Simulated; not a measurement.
# As3GaO, PBE: a self-consistent calculation at fixed positions

Program: an electronic-structure code (development build), plane waves with its own PAW datasets. The cell is a known structure type with other elements put in, then strained and with its atoms displaced. It was generated, and needn't be a real material.

## Input

Lengths are in Å, energies in eV and positions fractional. Keys for the starting density, mixing and convergence are left out.

```yaml
crystal:
  lattice:
    - [4.395629, -0.028152, 0.025271]
    - [-0.028152, 4.462057, 0.020154]
    - [0.025271, 0.020154, 4.352003]
  atoms:
    - { symbol: As, position: [0.484488, 0.023041, 0.99935] }
    - { symbol: As, position: [0.057282, 0.527711, 0.944838] }
    - { symbol: As, position: [0.995866, 0.997839, 0.475898] }
    - { symbol: Ga, position: [0.49346, 0.474132, 0.518502] }
    - { symbol: O, position: [0.020076, 0.010178, 0.028581] }
kpoints:
  mp_grid: { grid: [4, 4, 4], shift: [0.0, 0.0, 0.5] }
magnetization:
  spin_polarized: false
scf:
  occupations: { method: fermi_dirac }
  lower_state_search: "off"
hamiltonian:
  pseudopotentials: { kind: paw }
  xc: pbe
basis:
  ecutwfc: 420
```

## Result

- Free energy: -18914.9659 eV per cell, -3782.9932 eV per atom (its zero depends on the PAW datasets)
- Energy extrapolated to zero smearing: -18914.9157 eV per cell
- Valence electrons: 64
- k-points at the start of the run: 32
- Spin: not polarised

Electrons near each atom are the smooth valence density's integral over a sphere (radii in Å: As 1.40, Ga 1.40, O 0.95). The spheres may overlap, only waves up to 11 Å⁻¹ are summed, and the values aren't ionic charges.

| Atom | Electrons |
|---|---|
| As 1 | 13.90 |
| As 2 | 13.85 |
| As 3 | 14.00 |
| Ga 4 | 11.74 |
| O 5 | 5.69 |

Long-wave Fourier components of the smooth valence density, as its integral over the cell times exp(-iG·r), in electrons:

| h k l | d, Å | Re | Im |
|---|---|---|---|
| 0 1 0 | 4.462 | 6.71 | -1.55 |
| 1 0 0 | 4.395 | 5.71 | -6.19 |
| 0 0 1 | 4.352 | 5.87 | 2.65 |
| 1 -1 0 | 3.151 | 3.76 | -1.81 |
| 0 1 1 | 3.130 | 3.40 | -5.50 |
| 1 1 0 | 3.111 | 4.51 | 7.13 |
| 1 0 1 | 3.111 | 3.36 | -4.96 |
| 0 1 -1 | 3.101 | 4.31 | 7.98 |
| 1 0 -1 | 3.075 | 0.92 | -4.61 |
| 1 -1 1 | 2.554 | -30.3 | -3.98 |
| 1 -1 -1 | 2.550 | -29.4 | 4.14 |
| 1 1 1 | 2.549 | -30.8 | -1.74 |
| 1 1 -1 | 2.514 | -26.9 | 5.56 |
| 0 2 0 | 2.231 | 33.5 | -2.81 |

This state isn't known to be the ground state.
